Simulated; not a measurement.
# Ni5Sc, PBE: a self-consistent calculation at fixed positions

Program: an electronic-structure code (development build), plane waves with its own PAW datasets. The cell is strained, with displaced atoms. It was generated, and needn't be a real material.

## Input

Lengths are in Å, energies in eV and positions fractional. Keys for the starting density, mixing and convergence are left out.

```yaml
crystal:
  lattice:
    - [4.803753, 0.026961, -0.059027]
    - [-2.378527, 4.093733, 0.00589]
    - [-0.048921, -0.022608, 3.874907]
  atoms:
    - { symbol: Ni, position: [0.510389, 0.011283, 0.527286] }
    - { symbol: Ni, position: [0.510396, 0.50449, 0.501793] }
    - { symbol: Ni, position: [0.992164, 0.512765, 0.501523] }
    - { symbol: Sc, position: [0.01826, 0.006068, 0.003041] }
    - { symbol: Ni, position: [0.360046, 0.664079, 0.99239] }
    - { symbol: Ni, position: [0.649393, 0.347375, 0.029408] }
kpoints:
  mp_grid: { grid: [4, 5, 5], shift: [0.5, 0.0, 0.0] }
magnetization:
  spin_polarized: false
scf:
  occupations: { method: fermi_dirac }
  lower_state_search: "off"
hamiltonian:
  pseudopotentials: { kind: paw }
  xc: pbe
basis:
  ecutwfc: 420
```

## Result

- Free energy: -31335.8540 eV per cell, -5222.6423 eV per atom (its zero depends on the PAW datasets)
- Energy extrapolated to zero smearing: -31335.7218 eV per cell
- Valence electrons: 101
- k-points at the start of the run: 50
- Spin: not polarised

Electrons near each atom are the smooth valence density's integral over a sphere (radii in Å: Ni 1.38, Sc 1.40). The spheres may overlap, only waves up to 11 Å⁻¹ are summed, and the values aren't ionic charges.

| Atom | Electrons |
|---|---|
| Ni 1 | 17.97 |
| Ni 2 | 18.13 |
| Ni 3 | 17.91 |
| Sc 4 | 9.55 |
| Ni 5 | 17.97 |
| Ni 6 | 18.07 |

Long-wave Fourier components of the smooth valence density, as the integral over the cell of the density times exp(-iG·r), in electrons:

| h k l | d, Å | Re | Im |
|---|---|---|---|
| 1 0 0 | 4.166 | -26.5 | 2.42 |
| 1 -1 0 | 4.126 | -17.5 | -3.32 |
| 0 1 0 | 4.107 | -24.2 | 0.88 |
| 0 0 1 | 3.874 | -7.48 | 0.69 |
| 1 0 -1 | 2.876 | 0.56 | -1.41 |
| 1 -1 -1 | 2.846 | 13.3 | 3.75 |
| 0 1 -1 | 2.834 | 7.51 | -2.98 |
| 1 -1 1 | 2.802 | 7.38 | 0.18 |
| 0 1 1 | 2.802 | 2.66 | 2.88 |
| 1 0 1 | 2.799 | 5.03 | -4.07 |
| 2 -1 0 | 2.401 | 15.8 | -3.10 |
| 1 1 0 | 2.390 | 16.7 | -1.44 |
| 1 -2 0 | 2.367 | 15.8 | 2.45 |
| 2 0 0 | 2.083 | 31.0 | -2.38 |

This state isn't known to be the ground state. Spin polarisation was switched off, and a magnetic state may lie much lower.
